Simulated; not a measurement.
# Se4Ho2Rb2, PBE +U: a self-consistent calculation at fixed positions

Program: an electronic-structure code (development build), plane waves with its own PAW datasets. The cell is strained, with displaced atoms. It was generated, and needn't be a real material.

## Input

Lengths are in Å, energies in eV and positions fractional. Keys for the starting density, mixing and convergence are left out.

```yaml
crystal:
  lattice:
    - [6.106103, 3.628701, 0.060341]
    - [-2.015158, 3.593696, -0.038447]
    - [2.128377, 1.179667, 8.138269]
  atoms:
    - { symbol: Se, position: [0.272913, 0.50418, 0.698252] }
    - { symbol: Se, position: [0.768568, 0.001299, 0.703296] }
    - { symbol: Se, position: [0.23823, 0.002059, 0.296555] }
    - { symbol: Se, position: [0.739479, 0.498541, 0.29931] }
    - { symbol: Ho, position: [0.001159, 0.498087, 0.502457], spin: 4.0 }
    - { symbol: Ho, position: [0.507491, 0.003036, 0.496228], spin: -4.0 }
    - { symbol: Rb, position: [0.994211, 0.001502, 0.004042] }
    - { symbol: Rb, position: [0.500388, 0.500672, 0.002257] }
kpoints:
  mp_grid: { grid: [3, 5, 3], shift: [0.5, 0.0, 0.0] }
magnetization:
  spin_polarized: true
scf:
  occupations: { method: fermi_dirac }
hamiltonian:
  pseudopotentials: { kind: paw }
  xc: pbe
  hubbard:
    projectors: all-electron-ortho-atomic
    sites: [{ species: Ho, l: f, u_eff: 6.42 }]
basis:
  ecutwfc: 420
```

## Result

- Free energy: -51061.8997 eV per cell, -6382.7375 eV per atom (its zero depends on the PAW datasets)
- Energy extrapolated to zero smearing: -51061.8997 eV per cell
- Valence electrons: 124
- k-points at the start of the run: 23
- Spin: collinear
- Total spin moment of the cell: about 0.0 μB

Electrons near each atom are the smooth valence density's integral over a sphere (radii in Å: Se 1.40, Ho 1.40, Rb 1.40). The spheres may overlap, only waves up to 11 Å⁻¹ are summed, and the values aren't ionic charges. The spin moments are the program's own, from other spheres that don't overlap.

| Atom | Electrons | Spin moment, μB |
|---|---|---|
| Se 1 | 15.11 | 0.00 |
| Se 2 | 15.12 | -0.01 |
| Se 3 | 15.11 | -0.01 |
| Se 4 | 15.14 | 0.01 |
| Ho 5 | 18.67 | 4.00 |
| Ho 6 | 18.67 | -4.00 |
| Rb 7 | 7.47 | 0.00 |
| Rb 8 | 7.48 | 0.00 |

Long-wave Fourier components of the smooth valence density, as its integral over the cell times exp(-iG·r), in electrons:

| h k l | d, Å | Re | Im |
|---|---|---|---|
| 0 0 1 | 8.116 | -41.3 | -0.54 |
| 1 0 0 | 6.785 | -0.27 | 1.07 |
| 1 0 1 | 6.179 | -0.10 | -0.11 |
| 1 0 -1 | 4.583 | 0.34 | -0.40 |
| 0 1 0 | 4.118 | 0.00 | -0.58 |
| 0 0 2 | 4.058 | 0.48 | -0.53 |
| 1 0 2 | 4.048 | -0.90 | -0.46 |
| 0 1 -1 | 3.700 | 1.06 | 1.04 |
| 0 1 1 | 3.645 | 0.10 | -0.13 |
| 1 1 0 | 3.567 | -14.2 | 0.80 |
| 2 0 1 | 3.521 | -14.3 | 1.34 |
| 1 -1 0 | 3.475 | -14.9 | 0.83 |
| 1 1 1 | 3.447 | -7.78 | 0.80 |
| 1 -1 1 | 3.407 | -7.65 | 0.24 |

This state isn't known to be the ground state. An open f shell has many self-consistent states, and a run often ends in a higher one.
